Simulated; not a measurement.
# SSi, PBE: a self-consistent calculation at fixed positions

Program: an electronic-structure code (development build), plane waves with its own PAW datasets. The cell is a known structure type with other elements put in, at an estimated volume. It was generated, and needn't be a real material.

## Input

Lengths are in Å, energies in eV and positions fractional. Keys for the starting density, mixing and convergence are left out.

```yaml
crystal:
  lattice:
    - [3.194176, 0.0, 0.0]
    - [0.0, 3.194176, 0.0]
    - [0.0, 0.0, 3.194176]
  atoms:
    - { symbol: S, position: [0.5, 0.5, 0.5] }
    - { symbol: Si, position: [0.0, 0.0, 0.0] }
kpoints:
  mp_grid: { grid: [6, 6, 6], shift: [0.0, 0.0, 0.0] }
magnetization:
  spin_polarized: false
scf:
  occupations: { method: fermi_dirac, width: 0.0635 }
  lower_state_search: "off"
hamiltonian:
  pseudopotentials: { kind: paw }
  xc: pbe
basis:
  ecutwfc: 420
```

## Result

- Free energy: -1536.9328 eV per cell, -768.4664 eV per atom (its zero depends on the PAW datasets)
- Energy extrapolated to zero smearing: -1536.9254 eV per cell
- Valence electrons: 10
- k-points at the start of the run: 20
- Spin: not polarised

Electrons near each atom are the smooth valence density's integral over a sphere (radii in Å: S 1.32, Si 1.40). The spheres may overlap, only waves up to 11 Å⁻¹ are summed, and the values aren't ionic charges.

| Atom | Electrons |
|---|---|
| S 1 | 5.27 |
| Si 2 | 2.88 |

Long-wave Fourier components of the smooth valence density, as the integral over the cell of the density times exp(-iG·r), in electrons:

| h k l | d, Å | Re | Im |
|---|---|---|---|
| 0 0 1 | 3.194 | -1.73 | 0.00 |
| 0 1 0 | 3.194 | -1.73 | 0.00 |
| 1 0 0 | 3.194 | -1.73 | 0.00 |
| 0 1 1 | 2.259 | 1.54 | 0.00 |
| 0 1 -1 | 2.259 | 1.54 | 0.00 |
| 1 0 1 | 2.259 | 1.54 | 0.00 |
| 1 0 -1 | 2.259 | 1.54 | 0.00 |
| 1 1 0 | 2.259 | 1.54 | 0.00 |
| 1 -1 0 | 2.259 | 1.54 | 0.00 |
| 1 1 1 | 1.844 | -0.54 | 0.00 |
| 1 1 -1 | 1.844 | -0.54 | 0.00 |
| 1 -1 1 | 1.844 | -0.54 | 0.00 |
| 1 -1 -1 | 1.844 | -0.54 | 0.00 |
| 0 0 2 | 1.597 | -0.10 | 0.00 |

This state isn't known to be the ground state.
